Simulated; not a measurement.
# Be2Li2Ge2, r2SCAN: a self-consistent calculation at fixed positions

Program: an electronic-structure code (development build), plane waves with its own PAW datasets. The cell is a known structure type with other elements put in, then strained and with its atoms displaced. It was generated, and needn't be a real material.

## Input

Lengths are in Å, energies in eV and positions fractional. Keys for the starting density, mixing and convergence are left out.

```yaml
crystal:
  lattice:
    - [3.548519, 0.002577, 0.023425]
    - [0.002577, 3.484584, -0.014677]
    - [0.039065, -0.024477, 5.76383]
  atoms:
    - { symbol: Be, position: [0.988901, 0.998649, 0.997432] }
    - { symbol: Be, position: [0.504615, 0.49316, 0.001306] }
    - { symbol: Li, position: [0.510211, 0.000664, 0.667195] }
    - { symbol: Li, position: [0.987794, 0.499391, 0.338143] }
    - { symbol: Ge, position: [0.497373, 0.99993, 0.222925] }
    - { symbol: Ge, position: [0.008038, 0.502803, 0.774065] }
kpoints:
  mp_grid: { grid: [5, 5, 3], shift: [0.0, 0.5, 0.5] }
magnetization:
  spin_polarized: false
scf:
  occupations: { method: fermi_dirac }
  lower_state_search: "off"
hamiltonian:
  pseudopotentials: { kind: paw }
  xc: r2scan
basis:
  ecutwfc: 500
```

## Result

- Free energy: -9202.6959 eV per cell, -1533.7826 eV per atom (its zero depends on the PAW datasets)
- Energy extrapolated to zero smearing: -9202.6790 eV per cell
- Valence electrons: 38
- k-points at the start of the run: 38
- Spin: not polarised

Electrons near each atom are the smooth valence density's integral over a sphere (radii in Å: Be 1.31, Li 1.40, Ge 1.40). The spheres may overlap, only waves up to 11 Å⁻¹ are summed, and the values aren't ionic charges.

| Atom | Electrons |
|---|---|
| Be 1 | 2.53 |
| Be 2 | 2.53 |
| Li 3 | 3.10 |
| Li 4 | 3.09 |
| Ge 5 | 13.36 |
| Ge 6 | 13.36 |

Long-wave Fourier components of the smooth valence density, as its integral over the cell times exp(-iG·r), in electrons:

| h k l | d, Å | Re | Im |
|---|---|---|---|
| 0 0 1 | 5.763 | 4.30 | 0.09 |
| 1 0 0 | 3.548 | -0.02 | -0.33 |
| 0 1 0 | 3.485 | 0.00 | 0.14 |
| 1 0 1 | 3.040 | 0.11 | 16.0 |
| 1 0 -1 | 3.004 | -0.59 | -16.1 |
| 0 1 -1 | 2.993 | 0.40 | 16.0 |
| 0 1 1 | 2.971 | 0.07 | -15.9 |
| 0 0 2 | 2.882 | -18.6 | -0.28 |
| 1 1 0 | 2.488 | -19.9 | 0.46 |
| 1 -1 0 | 2.484 | -19.9 | 0.12 |
| 1 -1 1 | 2.294 | -1.07 | -0.02 |
| 1 1 1 | 2.287 | -1.39 | 0.07 |
| 1 1 -1 | 2.281 | 0.37 | 0.14 |
| 1 -1 -1 | 2.269 | 0.04 | 0.08 |

This state isn't known to be the ground state.
